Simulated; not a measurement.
# Bi2As2O8, a composed functional: a self-consistent calculation at fixed positions

Program: an electronic-structure code (development build), plane waves with its own PAW datasets. The cell is a slab in vacuum. It was generated, and needn't be a real material.

## Input

Lengths are in Å, energies in eV and positions fractional. Keys for the starting density, mixing and convergence are left out.

```yaml
crystal:
  lattice:
    - [5.144555, 0.0, 0.0]
    - [2.240992, -6.31957, 0.0]
    - [0.0, 0.0, 20.69231765]
  atoms:
    - { symbol: Bi, position: [0.424993, 0.293028, 0.58921953] }
    - { symbol: Bi, position: [0.249619, 0.517811, 0.41078047] }
    - { symbol: As, position: [0.980073, 0.110782, 0.47299618] }
    - { symbol: As, position: [0.704847, 0.692439, 0.53325725] }
    - { symbol: O, position: [0.143229, 0.060519, 0.53561913] }
    - { symbol: O, position: [0.97102, 0.517767, 0.51476161] }
    - { symbol: O, position: [0.897774, 0.92756, 0.43868676] }
    - { symbol: O, position: [0.490676, 0.599088, 0.58689525] }
    - { symbol: O, position: [0.468239, 0.770995, 0.46501586] }
    - { symbol: O, position: [0.649526, 0.305405, 0.48171437] }
    - { symbol: O, position: [0.719915, 0.885114, 0.55961827] }
    - { symbol: O, position: [0.113175, 0.225073, 0.42934493] }
kpoints:
  mp_grid: { grid: [4, 3, 1], shift: [0.0, 0.0, 0.0] }
magnetization:
  spin_polarized: false
scf:
  occupations: { method: fermi_dirac }
  lower_state_search: "off"
hamiltonian:
  pseudopotentials: { kind: paw }
  xc: { exchange: r2scan, correlation: pbe }
efield:
  axis: 3
  dipole_correction: true
  amplitude: 0.017
basis:
  ecutwfc: 500
```

## Result

- Free energy: -39081.0517 eV per cell, -3256.7543 eV per atom (its zero depends on the PAW datasets)
- Energy extrapolated to zero smearing: -39081.0512 eV per cell
- Valence electrons: 108
- k-points at the start of the run: 7
- Spin: not polarised

Electrons near each atom are the smooth valence density's integral over a sphere (radii in Å: Bi 1.40, As 1.40, O 0.95). The spheres may overlap, only waves up to 11 Å⁻¹ are summed, and the values aren't ionic charges.

| Atom | Electrons |
|---|---|
| Bi 1 | 12.37 |
| Bi 2 | 12.30 |
| As 3 | 18.62 |
| As 4 | 18.06 |
| O 5 | 5.99 |
| O 6 | 6.00 |
| O 7 | 5.87 |
| O 8 | 5.70 |
| O 9 | 5.61 |
| O 10 | 5.70 |
| O 11 | 6.22 |
| O 12 | 6.11 |

Long-wave Fourier components of the smooth valence density, as its integral over the cell times exp(-iG·r), in electrons:

| h k l | d, Å | Re | Im |
|---|---|---|---|
| 0 0 1 | 20.692 | -99.3 | 0.93 |
| 0 0 2 | 10.346 | 76.2 | -1.35 |
| 0 0 3 | 6.897 | -45.9 | 1.03 |
| 0 1 0 | 6.320 | -5.53 | -3.56 |
| 0 1 1 | 6.044 | 2.66 | 2.02 |
| 0 1 -1 | 6.044 | 4.12 | 3.05 |
| 0 1 2 | 5.393 | 4.44 | 1.60 |
| 0 1 -2 | 5.393 | -0.52 | -1.57 |
| 0 0 4 | 5.173 | 17.2 | -0.06 |
| 1 0 0 | 4.849 | 1.14 | 2.00 |
| 1 0 1 | 4.721 | -8.99 | -15.9 |
| 1 0 -1 | 4.721 | 3.50 | 7.71 |
| 1 1 0 | 4.675 | 1.22 | -1.46 |
| 0 1 3 | 4.660 | -13.5 | -6.20 |

This state isn't known to be the ground state.
